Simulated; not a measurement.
# La2, a composed functional: a self-consistent calculation at fixed positions

Program: an electronic-structure code (development build), plane waves with its own PAW datasets. The cell is a known structure type with other elements put in, then strained and with its atoms displaced. It was generated, and needn't be a real material.

## Input

Lengths are in Å, energies in eV and positions fractional. Keys for the starting density, mixing and convergence are left out.

```yaml
crystal:
  lattice:
    - [1.967969, 3.287572, -0.047646]
    - [-1.94776, 3.275905, -0.02745]
    - [-0.03203, -0.068762, 6.383041]
  atoms:
    - { symbol: La, position: [0.335459, 0.309228, 0.239833] }
    - { symbol: La, position: [0.675816, 0.678541, 0.743774] }
kpoints:
  mp_grid: { grid: [5, 5, 3], shift: [0.5, 0.0, 0.5] }
magnetization:
  spin_polarized: false
scf:
  occupations: { method: fermi_dirac }
  lower_state_search: "off"
hamiltonian:
  pseudopotentials: { kind: paw }
  xc:
    exchange: { pbe: { weight: 1.0, kappa: 0.83, mu: 0.2048 } }
    correlation: { pbe: { weight: 1.0, beta: 0.064 } }
basis:
  ecutwfc: 420
```

## Result

- Free energy: -12474.0139 eV per cell, -6237.0069 eV per atom (its zero depends on the PAW datasets)
- Energy extrapolated to zero smearing: -12473.9385 eV per cell
- Valence electrons: 22
- k-points at the start of the run: 38
- Spin: not polarised

Electrons near each atom are the smooth valence density's integral over a sphere (radii in Å: La 1.40). The spheres may overlap, only waves up to 11 Å⁻¹ are summed, and the values aren't ionic charges.

| Atom | Electrons |
|---|---|
| La 1 | 8.20 |
| La 2 | 8.20 |

Long-wave Fourier components of the smooth valence density, as its integral over the cell times exp(-iG·r), in electrons:

| h k l | d, Å | Re | Im |
|---|---|---|---|
| 0 0 1 | 6.382 | 0.21 | 0.01 |
| 1 0 0 | 3.371 | -4.53 | 0.16 |
| 0 1 0 | 3.354 | -3.74 | -0.14 |
| 1 1 0 | 3.281 | -5.55 | -0.02 |
| 0 0 2 | 3.191 | -8.61 | -0.89 |
| 1 0 -1 | 3.006 | 6.84 | -0.59 |
| 0 1 -1 | 2.972 | 7.05 | -0.09 |
| 0 1 1 | 2.966 | -7.08 | -0.64 |
| 1 0 1 | 2.956 | -6.77 | -0.11 |
| 1 1 -1 | 2.945 | -6.07 | 0.29 |
| 1 1 1 | 2.892 | 5.78 | 0.32 |
| 1 0 -2 | 2.341 | 2.42 | -0.34 |
| 0 1 -2 | 2.315 | 2.00 | -0.13 |
| 1 1 -2 | 2.313 | 2.80 | -0.28 |

This state isn't known to be the ground state.
